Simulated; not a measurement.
# HfCs2S6, a composed functional: a self-consistent calculation at fixed positions

Program: an electronic-structure code (development build), plane waves with its own PAW datasets. The cell is a known structure type with other elements put in, at an estimated volume. It was generated, and needn't be a real material.

## Input

Lengths are in Å, energies in eV and positions fractional. Keys for the starting density, mixing and convergence are left out.

```yaml
crystal:
  lattice:
    - [3.533048, 6.119417, 0.0]
    - [-3.533048, 6.119417, 0.0]
    - [0.0, 0.0, 5.529027]
  atoms:
    - { symbol: Hf, position: [0.0, 0.0, 0.0] }
    - { symbol: Cs, position: [0.3333, 0.3334, 0.692] }
    - { symbol: Cs, position: [0.6667, 0.6666, 0.308] }
    - { symbol: S, position: [0.16, 0.68, 0.198] }
    - { symbol: S, position: [0.16, 0.16, 0.198] }
    - { symbol: S, position: [0.68, 0.16, 0.198] }
    - { symbol: S, position: [0.84, 0.32, 0.802] }
    - { symbol: S, position: [0.32, 0.84, 0.802] }
    - { symbol: S, position: [0.84, 0.84, 0.802] }
kpoints:
  mp_grid: { grid: [3, 3, 3], shift: [0.0, 0.0, 0.0] }
magnetization:
  spin_polarized: false
scf:
  occupations: { method: fermi_dirac }
  lower_state_search: "off"
hamiltonian:
  pseudopotentials: { kind: paw }
  xc:
    exchange: { pbe: { weight: 1.0, kappa: 1.254, mu: 0.2676 } }
    correlation: pbesol
basis:
  ecutwfc: 420
```

## Result

- Free energy: -32791.8883 eV per cell, -3643.5431 eV per atom (its zero depends on the PAW datasets)
- Energy extrapolated to zero smearing: -32791.6714 eV per cell
- Valence electrons: 80
- k-points at the start of the run: 10
- Spin: not polarised

Electrons near each atom are the smooth valence density's integral over a sphere (radii in Å: Hf 1.40, Cs 1.40, S 1.32). The spheres may overlap, only waves up to 11 Å⁻¹ are summed, and the values aren't ionic charges.

| Atom | Electrons |
|---|---|
| Hf 1 | 25.20 |
| Cs 2 | 6.72 |
| Cs 3 | 6.72 |
| S 4 | 5.30 |
| S 5 | 5.30 |
| S 6 | 5.30 |
| S 7 | 5.30 |
| S 8 | 5.30 |
| S 9 | 5.30 |

Long-wave Fourier components of the smooth valence density, as its integral over the cell times exp(-iG·r), in electrons:

| h k l | d, Å | Re | Im |
|---|---|---|---|
| 0 1 0 | 6.119 | 22.9 | 0.00 |
| 1 0 0 | 6.119 | 23.0 | 0.00 |
| 1 1 0 | 6.119 | 23.0 | 0.00 |
| 0 0 1 | 5.529 | 27.3 | 0.00 |
| 0 1 1 | 4.103 | 25.8 | 0.00 |
| 0 1 -1 | 4.103 | 21.8 | 0.00 |
| 1 0 1 | 4.103 | 25.8 | 0.00 |
| 1 0 -1 | 4.103 | 21.8 | 0.00 |
| 1 1 1 | 4.103 | 21.8 | 0.00 |
| 1 1 -1 | 4.103 | 25.8 | 0.00 |
| 1 -1 0 | 3.533 | 20.7 | 0.00 |
| 1 2 0 | 3.533 | 20.7 | 0.00 |
| 2 1 0 | 3.533 | 20.7 | 0.00 |
| 0 2 0 | 3.060 | 6.51 | 0.00 |

This state isn't known to be the ground state.
